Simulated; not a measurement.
# Ru4Nd2, PBE: a self-consistent calculation at fixed positions

Program: an electronic-structure code (development build), plane waves with its own PAW datasets. The cell matches entry 1539330 of the Crystallography Open Database, at 1.032 times its volume per atom.

## Input

Lengths are in Å, energies in eV and positions fractional. Keys for the starting density, mixing and convergence are left out.

```yaml
crystal:
  lattice:
    - [0.0, 3.85840133, 3.85840133]
    - [3.85840133, 0.0, 3.85840133]
    - [3.85840133, 3.85840133, 0.0]
  atoms:
    - { symbol: Ru, position: [0.625, 0.625, 0.625] }
    - { symbol: Ru, position: [0.125, 0.625, 0.625] }
    - { symbol: Ru, position: [0.625, 0.625, 0.125] }
    - { symbol: Ru, position: [0.625, 0.125, 0.625] }
    - { symbol: Nd, position: [0.0, 0.0, 0.0] }
    - { symbol: Nd, position: [0.25, 0.25, 0.25] }
kpoints:
  mp_grid: { grid: [4, 4, 4], shift: [0.0, 0.0, 0.0] }
magnetization:
  spin_polarized: true
scf:
  occupations: { method: fermi_dirac, width: 0.0355 }
hamiltonian:
  pseudopotentials: { kind: paw }
  xc: pbe
basis:
  ecutwfc: 420
```

## Result

- Free energy: -38177.3291 eV per cell, -6362.8882 eV per atom (its zero depends on the PAW datasets)
- Energy extrapolated to zero smearing: -38177.3062 eV per cell
- Valence electrons: 92
- k-points at the start of the run: 36 (the crystal's symmetry wasn't imposed)
- Spin: collinear
- Total spin moment of the cell: about -4.9 μB

Electrons near each atom are the smooth valence density's integral over a sphere (radii in Å: Ru 1.40, Nd 1.40). The spheres may overlap, only waves up to 11 Å⁻¹ are summed, and the values aren't ionic charges. The spin moments are the program's own, from other spheres that don't overlap.

| Atom | Electrons | Spin moment, μB |
|---|---|---|
| Ru 1 | 15.12 | 0.42 |
| Ru 2 | 15.12 | 0.42 |
| Ru 3 | 15.12 | 0.42 |
| Ru 4 | 15.12 | 0.37 |
| Nd 5 | 11.64 | -3.14 |
| Nd 6 | 11.64 | -3.14 |

Long-wave Fourier components of the smooth valence density, as its integral over the cell times exp(-iG·r), in electrons:

| h k l | d, Å | Re | Im |
|---|---|---|---|
| 0 0 1 | 4.455 | -8.19 | 8.19 |
| 0 1 0 | 4.455 | -8.19 | 8.19 |
| 1 0 0 | 4.455 | -8.19 | 8.19 |
| 1 1 1 | 4.455 | -8.19 | -8.19 |
| 0 1 -1 | 2.728 | 11.4 | 0.00 |
| 1 0 -1 | 2.728 | 11.4 | 0.00 |
| 1 1 2 | 2.728 | 11.4 | 0.00 |
| 1 2 1 | 2.728 | 11.4 | 0.00 |
| 1 -1 0 | 2.728 | 11.4 | 0.00 |
| 2 1 1 | 2.728 | 11.4 | 0.00 |
| 0 1 2 | 2.327 | 14.7 | 14.7 |
| 0 2 1 | 2.327 | 14.7 | 14.7 |
| 1 0 2 | 2.327 | 14.7 | 14.7 |
| 1 1 -1 | 2.327 | 14.7 | -14.7 |

This state isn't known to be the ground state. An open f shell has many self-consistent states, and a run often ends in a higher one.
